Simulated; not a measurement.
# O12Zn2V4, PBE: a self-consistent calculation at fixed positions

Program: an electronic-structure code (development build), plane waves with its own PAW datasets. The cell matches entry 1534159 of the Crystallography Open Database, at 1.016 times its volume per atom.

## Input

Lengths are in Å, energies in eV and positions fractional. Keys for the starting density, mixing and convergence are left out.

```yaml
crystal:
  lattice:
    - [9.29195669, 0.0, 0.0]
    - [0.0, 3.54505943, 0.0]
    - [2.42777252, 0.0, -6.14751109]
  atoms:
    - { symbol: O, position: [0.47, 0.525, 0.716] }
    - { symbol: O, position: [0.97, 0.025, 0.716] }
    - { symbol: O, position: [0.03, 0.025, 0.284] }
    - { symbol: O, position: [0.53, 0.525, 0.284] }
    - { symbol: O, position: [0.192, 0.511, 0.432] }
    - { symbol: O, position: [0.692, 0.011, 0.432] }
    - { symbol: O, position: [0.308, 0.011, 0.568] }
    - { symbol: O, position: [0.808, 0.511, 0.568] }
    - { symbol: O, position: [0.152, 0.551, 0.891] }
    - { symbol: O, position: [0.652, 0.051, 0.891] }
    - { symbol: O, position: [0.348, 0.051, 0.109] }
    - { symbol: O, position: [0.848, 0.551, 0.109] }
    - { symbol: Zn, position: [0.0, 0.0, 0.0] }
    - { symbol: Zn, position: [0.5, 0.5, 0.0] }
    - { symbol: V, position: [0.309, 0.517, 0.653] }
    - { symbol: V, position: [0.809, 0.017, 0.653] }
    - { symbol: V, position: [0.191, 0.017, 0.347] }
    - { symbol: V, position: [0.691, 0.517, 0.347] }
kpoints:
  mp_grid: { grid: [2, 5, 3], shift: [0.5, 0.5, 0.5] }
magnetization:
  spin_polarized: true
scf:
  occupations: { method: fermi_dirac }
hamiltonian:
  pseudopotentials: { kind: paw }
  xc: pbe
basis:
  ecutwfc: 420
```

## Result

- Free energy: -25104.9970 eV per cell, -1394.7221 eV per atom (its zero depends on the PAW datasets)
- Energy extrapolated to zero smearing: -25104.9970 eV per cell
- Valence electrons: 148
- k-points at the start of the run: 9
- Spin: collinear, with every site's spin moment under 0.01 μB

Electrons near each atom are the smooth valence density's integral over a sphere (radii in Å: O 0.95, Zn 1.40, V 1.40). The spheres may overlap, only waves up to 11 Å⁻¹ are summed, and the values aren't ionic charges.

| Atom | Electrons |
|---|---|
| O 1 | 5.70 |
| O 2 | 5.70 |
| O 3 | 5.70 |
| O 4 | 5.70 |
| O 5 | 5.76 |
| O 6 | 5.76 |
| O 7 | 5.76 |
| O 8 | 5.76 |
| O 9 | 5.67 |
| O 10 | 5.67 |
| O 11 | 5.67 |
| O 12 | 5.67 |
| Zn 13 | 11.42 |
| Zn 14 | 11.42 |
| V 15 | 14.13 |
| V 16 | 14.13 |
| V 17 | 14.13 |
| V 18 | 14.13 |

Long-wave Fourier components of the smooth valence density, as the integral over the cell of the density times exp(-iG·r), in electrons:

| h k l | d, Å | Re | Im |
|---|---|---|---|
| 0 0 1 | 6.147 | -12.2 | 0.00 |
| 2 0 1 | 4.370 | 18.0 | 0.00 |
| 2 0 0 | 4.321 | -13.0 | 0.00 |
| 1 1 0 | 3.280 | 31.0 | -0.32 |
| 1 -1 0 | 3.280 | 31.0 | 0.32 |
| 2 0 2 | 3.100 | 49.7 | 0.00 |
| 1 1 1 | 3.077 | -25.7 | 9.21 |
| 1 -1 1 | 3.077 | -25.7 | -9.21 |
| 0 0 2 | 3.074 | 4.32 | 0.00 |
| 2 0 -1 | 3.048 | 53.7 | 0.00 |
| 1 1 -1 | 2.740 | 32.7 | -2.13 |
| 1 -1 -1 | 2.740 | 32.7 | 2.13 |
| 1 1 2 | 2.417 | -4.06 | 5.04 |
| 1 -1 2 | 2.417 | -4.06 | -5.04 |

This state isn't known to be the ground state.
